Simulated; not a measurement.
# K4P4F2V2, a composed functional: a self-consistent calculation at fixed positions

Program: an electronic-structure code (development build), plane waves with its own PAW datasets. The cell is disordered. It was generated, and needn't be a real material.

## Input

Lengths are in Å, energies in eV and positions fractional. Keys for the starting density, mixing and convergence are left out.

```yaml
crystal:
  lattice:
    - [6.954778, 0.281389, 0.493146]
    - [-1.164909, 6.4218, -0.253875]
    - [0.187996, -0.24873, 6.95923]
  atoms:
    - { symbol: K, position: [0.747819, 0.61044, 0.972449] }
    - { symbol: K, position: [0.753138, 0.222025, 0.56378] }
    - { symbol: K, position: [0.157382, 0.019707, 0.01986] }
    - { symbol: K, position: [0.30234, 0.372741, 0.420921] }
    - { symbol: P, position: [0.500867, 0.866222, 0.772805] }
    - { symbol: P, position: [0.620267, 0.039446, 0.075742] }
    - { symbol: P, position: [0.391369, 0.815505, 0.28316] }
    - { symbol: P, position: [0.109313, 0.411933, 0.829069] }
    - { symbol: F, position: [0.385398, 0.391358, 0.959741] }
    - { symbol: F, position: [0.310561, 0.653805, 0.947352] }
    - { symbol: V, position: [0.10493, 0.79797, 0.579913] }
    - { symbol: V, position: [0.702099, 0.711464, 0.450068] }
kpoints:
  mp_grid: { grid: [3, 3, 3], shift: [0.5, 0.5, 0.5] }
magnetization:
  spin_polarized: false
scf:
  occupations: { method: fermi_dirac }
  lower_state_search: "off"
hamiltonian:
  pseudopotentials: { kind: paw }
  xc:
    exchange: { pbe: { weight: 1.0, kappa: 0.659, mu: 0.1487 } }
    correlation: pbe
basis:
  ecutwfc: 420
```

## Result

- Free energy: -16412.5775 eV per cell, -1367.7148 eV per atom (its zero depends on the PAW datasets)
- Energy extrapolated to zero smearing: -16412.3093 eV per cell
- Valence electrons: 96
- k-points at the start of the run: 14
- Spin: not polarised

Electrons near each atom are the smooth valence density's integral over a sphere (radii in Å: K 1.40, P 1.39, F 0.96, V 1.40). The spheres may overlap, only waves up to 11 Å⁻¹ are summed, and the values aren't ionic charges.

| Atom | Electrons |
|---|---|
| K 1 | 7.90 |
| K 2 | 7.85 |
| K 3 | 7.89 |
| K 4 | 7.87 |
| P 5 | 4.19 |
| P 6 | 4.18 |
| P 7 | 4.23 |
| P 8 | 4.07 |
| F 9 | 6.63 |
| F 10 | 6.63 |
| V 11 | 11.55 |
| V 12 | 11.65 |

Long-wave Fourier components of the smooth valence density, as its integral over the cell times exp(-iG·r), in electrons:

| h k l | d, Å | Re | Im |
|---|---|---|---|
| 0 0 1 | 6.919 | -1.73 | 7.43 |
| 1 0 0 | 6.883 | -7.14 | -7.35 |
| 0 1 0 | 6.452 | -5.81 | 18.1 |
| 1 0 1 | 5.104 | -4.47 | -5.26 |
| 1 -1 0 | 5.059 | 8.90 | -0.94 |
| 0 1 -1 | 4.883 | -1.24 | -3.47 |
| 1 0 -1 | 4.682 | -9.06 | -17.9 |
| 0 1 1 | 4.570 | -3.67 | -7.93 |
| 1 1 0 | 4.420 | 2.79 | 1.92 |
| 1 -1 1 | 4.328 | 4.20 | -6.22 |
| 1 -1 -1 | 3.876 | 1.38 | 9.90 |
| 1 1 1 | 3.742 | -2.84 | 0.43 |
| 1 1 -1 | 3.708 | 4.05 | -12.9 |
| 0 0 2 | 3.459 | 35.7 | 6.58 |

This state isn't known to be the ground state.
